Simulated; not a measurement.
# OsLi, PBE: a self-consistent calculation at fixed positions

Program: an electronic-structure code (development build), plane waves with its own PAW datasets. The cell is a known structure type with other elements put in, at an estimated volume. It was generated, and needn't be a real material.

## Input

Lengths are in Å, energies in eV and positions fractional. Keys for the starting density, mixing and convergence are left out.

```yaml
crystal:
  lattice:
    - [0.0, 2.362986, 2.362986]
    - [2.362986, 0.0, 2.362986]
    - [2.362986, 2.362986, 0.0]
  atoms:
    - { symbol: Os, position: [0.0, 0.0, 0.0] }
    - { symbol: Li, position: [0.5, 0.5, 0.5] }
kpoints:
  mp_grid: { grid: [7, 7, 7], shift: [0.0, 0.0, 0.0] }
magnetization:
  spin_polarized: false
scf:
  occupations: { method: fermi_dirac }
  lower_state_search: "off"
hamiltonian:
  pseudopotentials: { kind: paw }
  xc: pbe
basis:
  ecutwfc: 420
```

## Result

- Free energy: -11586.3800 eV per cell, -5793.1900 eV per atom (its zero depends on the PAW datasets)
- Energy extrapolated to zero smearing: -11586.3615 eV per cell
- Valence electrons: 19
- k-points at the start of the run: 20
- Spin: not polarised

Electrons near each atom are the smooth valence density's integral over a sphere (radii in Å: Os 1.40, Li 1.40). The spheres may overlap, only waves up to 11 Å⁻¹ are summed, and the values aren't ionic charges.

| Atom | Electrons |
|---|---|
| Os 1 | 14.48 |
| Li 2 | 4.27 |

Long-wave Fourier components of the smooth valence density, as its integral over the cell times exp(-iG·r), in electrons:

| h k l | d, Å | Re | Im |
|---|---|---|---|
| 0 0 1 | 2.728 | 6.29 | 0.00 |
| 0 1 0 | 2.728 | 6.29 | 0.00 |
| 1 0 0 | 2.728 | 6.29 | 0.00 |
| 1 1 1 | 2.728 | 6.29 | 0.00 |
| 0 1 1 | 2.363 | 8.35 | 0.00 |
| 1 0 1 | 2.363 | 8.35 | 0.00 |
| 1 1 0 | 2.363 | 8.35 | 0.00 |
| 0 1 -1 | 1.671 | 4.82 | 0.00 |
| 1 0 -1 | 1.671 | 4.82 | 0.00 |
| 1 1 2 | 1.671 | 4.82 | 0.00 |
| 1 2 1 | 1.671 | 4.82 | 0.00 |
| 1 -1 0 | 1.671 | 4.82 | 0.00 |
| 2 1 1 | 1.671 | 4.82 | 0.00 |
| 0 1 2 | 1.425 | 1.09 | 0.00 |

This state isn't known to be the ground state.
